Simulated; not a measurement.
# KF3CoS2O4, a composed functional +U: a self-consistent calculation at fixed positions

Program: an electronic-structure code (development build), plane waves with its own PAW datasets. The cell is a stack of two films. It was generated, and needn't be a real material.

## Input

Lengths are in Å, energies in eV and positions fractional. Keys for the starting density, mixing and convergence are left out.

```yaml
crystal:
  lattice:
    - [4.283018, -0.056452, 0.001895]
    - [0.129031, -4.226518, 0.023243]
    - [0.005077, -0.06222, 11.57811]
  atoms:
    - { symbol: K, position: [0.942758, 0.076728, 0.259312] }
    - { symbol: F, position: [0.907669, 0.587511, 0.073137] }
    - { symbol: F, position: [0.451585, 0.573199, 0.266671] }
    - { symbol: F, position: [0.427948, 0.037238, 0.092846] }
    - { symbol: Co, position: [0.447561, 0.545877, 0.073297] }
    - { symbol: S, position: [0.846778, 0.598944, 0.53398] }
    - { symbol: S, position: [0.361559, 0.101669, 0.822335] }
    - { symbol: O, position: [0.146612, 0.542351, 0.46295] }
    - { symbol: O, position: [0.802858, 0.870002, 0.627593] }
    - { symbol: O, position: [0.633133, 0.083723, 0.901021] }
    - { symbol: O, position: [0.346362, 0.342604, 0.748143] }
kpoints:
  mp_grid: { grid: [4, 4, 2], shift: [0.5, 0.5, 0.0] }
magnetization:
  spin_polarized: true
scf:
  occupations: { method: fermi_dirac }
hamiltonian:
  pseudopotentials: { kind: paw }
  xc: { exchange: { slater: 0.81, rpw86: 0.19 }, correlation: lda }
  hubbard:
    projectors: all-electron-ortho-atomic
    sites: [{ species: Co, l: d, u_eff: 2.31 }]
basis:
  ecutwfc: 420
```

## Result

- Free energy: -12993.2925 eV per cell, -1181.2084 eV per atom (its zero depends on the PAW datasets)
- Energy extrapolated to zero smearing: -12993.2778 eV per cell
- Valence electrons: 83
- k-points at the start of the run: 16
- Spin: collinear
- Total spin moment of the cell: about 3.0 μB

Electrons near each atom are the smooth valence density's integral over a sphere (radii in Å: K 1.40, F 0.96, Co 1.39, S 1.32, O 0.95). The spheres may overlap, only waves up to 11 Å⁻¹ are summed, and the values aren't ionic charges. The spin moments are the program's own, from other spheres that don't overlap.

| Atom | Electrons | Spin moment, μB |
|---|---|---|
| K 1 | 7.80 | 0.00 |
| F 2 | 6.65 | 0.08 |
| F 3 | 6.61 | 0.06 |
| F 4 | 6.66 | 0.07 |
| Co 5 | 15.90 | 2.54 |
| S 6 | 6.60 | 0.00 |
| S 7 | 8.26 | 0.00 |
| O 8 | 5.67 | 0.00 |
| O 9 | 5.61 | 0.00 |
| O 10 | 5.79 | 0.00 |
| O 11 | 6.05 | 0.00 |

Eigenvalues of the Hubbard occupation matrices (spin up; spin down):

- Co 5 3d: 0.99 1.00 1.00 1.00 1.00; 0.06 0.10 0.12 0.98 0.99

Long-wave Fourier components of the smooth valence density, as its integral over the cell times exp(-iG·r), in electrons:

| h k l | d, Å | Re | Im |
|---|---|---|---|
| 0 0 1 | 11.578 | 17.5 | -11.3 |
| 0 0 2 | 5.789 | 4.23 | -17.6 |
| 1 0 0 | 4.279 | -15.7 | -2.92 |
| 0 1 0 | 4.224 | -12.5 | 3.84 |
| 1 0 1 | 4.014 | -23.3 | -2.46 |
| 1 0 -1 | 4.013 | -18.8 | -4.04 |
| 0 1 1 | 3.982 | 5.68 | 6.71 |
| 0 1 -1 | 3.955 | -8.33 | -13.8 |
| 0 0 3 | 3.859 | -1.66 | -12.3 |
| 1 0 2 | 3.442 | 2.90 | 8.22 |
| 1 0 -2 | 3.440 | -1.92 | -1.69 |
| 0 1 2 | 3.430 | -0.95 | 20.0 |
| 0 1 -2 | 3.395 | -22.7 | 0.66 |
| 1 1 0 | 3.074 | 1.26 | 12.6 |

This state isn't known to be the ground state.
